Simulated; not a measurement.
# Li4Pt2SSi, PBE: a self-consistent calculation at fixed positions

Program: an electronic-structure code (development build), plane waves with its own PAW datasets. The cell is a crystal's, with a point defect. It was generated, and needn't be a real material.

## Input

Lengths are in Å, energies in eV and positions fractional. Keys for the starting density, mixing and convergence are left out.

```yaml
crystal:
  lattice:
    - [-3.041215, 6.071914, 3.016588]
    - [3.050084, -0.014707, 3.054871]
    - [3.030444, 3.028105, 0.004933]
  atoms:
    - { symbol: Li, position: [0.121642, 0.353219, 0.326841] }
    - { symbol: Li, position: [0.611053, 0.841935, 0.275955] }
    - { symbol: Li, position: [0.258954, 0.754522, 0.517704] }
    - { symbol: Li, position: [0.767437, 0.287143, 0.493112] }
    - { symbol: Pt, position: [0.362458, 0.183138, 0.74388] }
    - { symbol: Pt, position: [0.892798, 0.68152, 0.766229] }
    - { symbol: S, position: [0.978466, 0.021025, 0.020479] }
    - { symbol: Si, position: [0.498614, 0.556058, 0.963284] }
kpoints:
  mp_grid: { grid: [3, 5, 5], shift: [0.0, 0.5, 0.0] }
magnetization:
  spin_polarized: false
scf:
  occupations: { method: fermi_dirac, width: 0.0122 }
  lower_state_search: "off"
hamiltonian:
  pseudopotentials: { kind: paw }
  xc: pbe
basis:
  ecutwfc: 420
```

## Result

- Free energy: -27406.7604 eV per cell, -3425.8450 eV per atom (its zero depends on the PAW datasets)
- Energy extrapolated to zero smearing: -27406.7589 eV per cell
- Valence electrons: 58
- k-points at the start of the run: 38
- Spin: not polarised

Electrons near each atom are the smooth valence density's integral over a sphere (radii in Å: Li 1.40, Pt 1.40, S 1.32, Si 1.40). The spheres may overlap, only waves up to 11 Å⁻¹ are summed, and the values aren't ionic charges.

| Atom | Electrons |
|---|---|
| Li 1 | 2.91 |
| Li 2 | 2.96 |
| Li 3 | 3.16 |
| Li 4 | 2.96 |
| Pt 5 | 16.98 |
| Pt 6 | 17.05 |
| S 7 | 5.36 |
| Si 8 | 3.22 |

Long-wave Fourier components of the smooth valence density, as its integral over the cell times exp(-iG·r), in electrons:

| h k l | d, Å | Re | Im |
|---|---|---|---|
| 1 0 0 | 7.000 | 4.03 | -1.72 |
| 0 1 0 | 3.683 | 1.11 | 0.25 |
| 0 1 1 | 3.666 | 1.71 | 1.31 |
| 1 0 1 | 3.659 | 4.72 | 3.16 |
| 1 -1 0 | 3.530 | 9.38 | -18.0 |
| 1 1 1 | 3.507 | -8.65 | -18.1 |
| 2 0 0 | 3.500 | 1.84 | 21.8 |
| 0 0 1 | 3.499 | 0.07 | 20.9 |
| 1 1 0 | 3.043 | -16.7 | 6.09 |
| 1 -1 -1 | 3.038 | -16.8 | -7.38 |
| 2 0 1 | 3.036 | -17.4 | 2.10 |
| 2 -1 0 | 2.799 | -0.09 | -3.06 |
| 2 1 1 | 2.784 | -2.89 | -2.34 |
| 1 0 -1 | 2.779 | 0.34 | 0.61 |

This state isn't known to be the ground state.
